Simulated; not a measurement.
# AgBiSe2, r2SCAN: a self-consistent calculation at fixed positions

Program: an electronic-structure code (development build), plane waves with its own PAW datasets. The cell is strained, with displaced atoms. It was generated, and needn't be a real material.

## Input

Lengths are in Å, energies in eV and positions fractional. Keys for the starting density, mixing and convergence are left out.

```yaml
crystal:
  lattice:
    - [1.191964, -4.061549, 0.009846]
    - [0.047685, 2.250156, -3.608757]
    - [5.880263, 4.153108, -0.047951]
  atoms:
    - { symbol: Ag, position: [0.043877, 0.01025, 0.004872] }
    - { symbol: Bi, position: [0.455379, 0.49423, 0.523949] }
    - { symbol: Se, position: [0.256847, 0.764156, 0.759293] }
    - { symbol: Se, position: [0.736469, 0.286077, 0.215145] }
kpoints:
  mp_grid: { grid: [5, 5, 3], shift: [0.0, 0.0, 0.0] }
magnetization:
  spin_polarized: false
scf:
  occupations: { method: fermi_dirac, width: 0.1059 }
  lower_state_search: "off"
hamiltonian:
  pseudopotentials: { kind: paw }
  xc: r2scan
basis:
  ecutwfc: 500
```

## Result

- Free energy: -30972.2035 eV per cell, -7743.0509 eV per atom (its zero depends on the PAW datasets)
- Energy extrapolated to zero smearing: -30972.2009 eV per cell
- Valence electrons: 66
- k-points at the start of the run: 38
- Spin: not polarised

Electrons near each atom are the smooth valence density's integral over a sphere (radii in Å: Ag 1.40, Bi 1.40, Se 1.40). The spheres may overlap, only waves up to 11 Å⁻¹ are summed, and the values aren't ionic charges.

| Atom | Electrons |
|---|---|
| Ag 1 | 17.92 |
| Bi 2 | 12.58 |
| Se 3 | 15.01 |
| Se 4 | 14.97 |

Long-wave Fourier components of the smooth valence density, as the integral over the cell of the density times exp(-iG·r), in electrons:

| h k l | d, Å | Re | Im |
|---|---|---|---|
| 0 0 1 | 6.686 | 8.75 | 1.62 |
| 1 -1 -1 | 3.641 | 5.24 | -6.13 |
| 0 1 0 | 3.599 | 3.25 | -0.96 |
| 1 0 0 | 3.578 | 3.20 | -6.38 |
| 0 1 1 | 3.458 | -0.91 | -0.50 |
| 1 0 -1 | 3.451 | -2.04 | 1.76 |
| 1 -1 0 | 3.420 | -0.93 | -4.91 |
| 0 0 2 | 3.343 | -0.26 | -7.00 |
| 1 -1 -2 | 3.014 | 40.9 | 2.55 |
| 0 1 -1 | 2.943 | 40.5 | -3.97 |
| 1 0 1 | 2.923 | 40.3 | -0.66 |
| 1 0 -2 | 2.726 | 1.39 | -5.79 |
| 0 1 2 | 2.723 | 0.71 | 0.36 |
| 1 -1 1 | 2.670 | -0.77 | -4.79 |

This state isn't known to be the ground state.
